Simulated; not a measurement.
# W2Li2O8Ni, PBEsol: a self-consistent calculation at fixed positions

Program: an electronic-structure code (development build), plane waves with its own PAW datasets. The cell is a slab in vacuum. It was generated, and needn't be a real material.

## Input

Lengths are in Å, energies in eV and positions fractional. Keys for the starting density, mixing and convergence are left out.

```yaml
crystal:
  lattice:
    - [5.040497, 0.0, 0.0]
    - [-2.223973, -9.238214, 0.0]
    - [0.0, 0.0, 19.64812588]
  atoms:
    - { symbol: W, position: [0.108328, 0.944781, 0.51338516], spin: 1.0 }
    - { symbol: W, position: [0.478828, 0.739131, 0.55919196], spin: 1.0 }
    - { symbol: Li, position: [0.878335, 0.515083, 0.50687896] }
    - { symbol: Li, position: [0.710497, 0.174006, 0.56624733] }
    - { symbol: O, position: [0.957135, 0.95477, 0.43261124] }
    - { symbol: O, position: [0.899693, 0.275498, 0.48422101] }
    - { symbol: O, position: [0.330943, 0.115498, 0.52520424] }
    - { symbol: O, position: [0.267948, 0.557238, 0.54724517] }
    - { symbol: O, position: [0.515357, 0.395212, 0.44219453] }
    - { symbol: O, position: [0.355744, 0.829021, 0.47661169] }
    - { symbol: O, position: [0.789728, 0.964336, 0.56738877] }
    - { symbol: O, position: [0.790895, 0.710003, 0.50232518] }
    - { symbol: Ni, position: [0.287347, 0.332257, 0.53864687], spin: 2.0 }
kpoints:
  mp_grid: { grid: [4, 2, 1], shift: [0.5, 0.5, 0.0] }
magnetization:
  spin_polarized: true
scf:
  occupations: { method: fermi_dirac }
hamiltonian:
  pseudopotentials: { kind: paw }
  xc: pbesol
efield:
  axis: 3
  dipole_correction: true
  amplitude: -0.268
basis:
  ecutwfc: 420
```

## Result

- Free energy: -31200.2553 eV per cell, -2400.0196 eV per atom (its zero depends on the PAW datasets)
- Energy extrapolated to zero smearing: -31200.1631 eV per cell
- Valence electrons: 100
- k-points at the start of the run: 4
- Spin: collinear
- Total spin moment of the cell: about 2.0 μB

Electrons near each atom are the smooth valence density's integral over a sphere (radii in Å: W 1.40, Li 1.40, O 0.95, Ni 1.38). The spheres may overlap, only waves up to 11 Å⁻¹ are summed, and the values aren't ionic charges. The spin moments are the program's own, from other spheres that don't overlap.

| Atom | Electrons | Spin moment, μB |
|---|---|---|
| W 1 | 13.45 | -0.02 |
| W 2 | 12.63 | -0.36 |
| Li 3 | 2.84 | 0.00 |
| Li 4 | 2.95 | 0.00 |
| O 5 | 5.56 | -0.05 |
| O 6 | 5.30 | 0.80 |
| O 7 | 5.75 | 0.03 |
| O 8 | 5.66 | 0.06 |
| O 9 | 5.16 | 1.34 |
| O 10 | 5.60 | -0.04 |
| O 11 | 5.62 | -0.01 |
| O 12 | 5.53 | -0.07 |
| Ni 13 | 17.08 | 1.27 |

Long-wave Fourier components of the smooth valence density, as the integral over the cell of the density times exp(-iG·r), in electrons:

| h k l | d, Å | Re | Im |
|---|---|---|---|
| 0 0 1 | 19.648 | -95.2 | 10.7 |
| 0 0 2 | 9.824 | 81.9 | -19.6 |
| 0 1 0 | 9.238 | 7.26 | 2.47 |
| 0 1 1 | 8.360 | -8.20 | -2.42 |
| 0 1 -1 | 8.360 | -5.20 | -1.43 |
| 0 1 2 | 6.730 | 7.42 | 1.63 |
| 0 1 -2 | 6.730 | 3.01 | -0.50 |
| 0 0 3 | 6.549 | -63.1 | 25.4 |
| 0 1 3 | 5.343 | -4.97 | -0.76 |
| 0 1 -3 | 5.343 | -1.61 | 2.70 |
| 0 0 4 | 4.912 | 42.3 | -27.9 |
| 1 0 0 | 4.901 | -4.39 | -18.2 |
| 1 -1 0 | 4.821 | 23.3 | 8.03 |
| 1 0 1 | 4.755 | 8.07 | 13.7 |

This state isn't known to be the ground state.
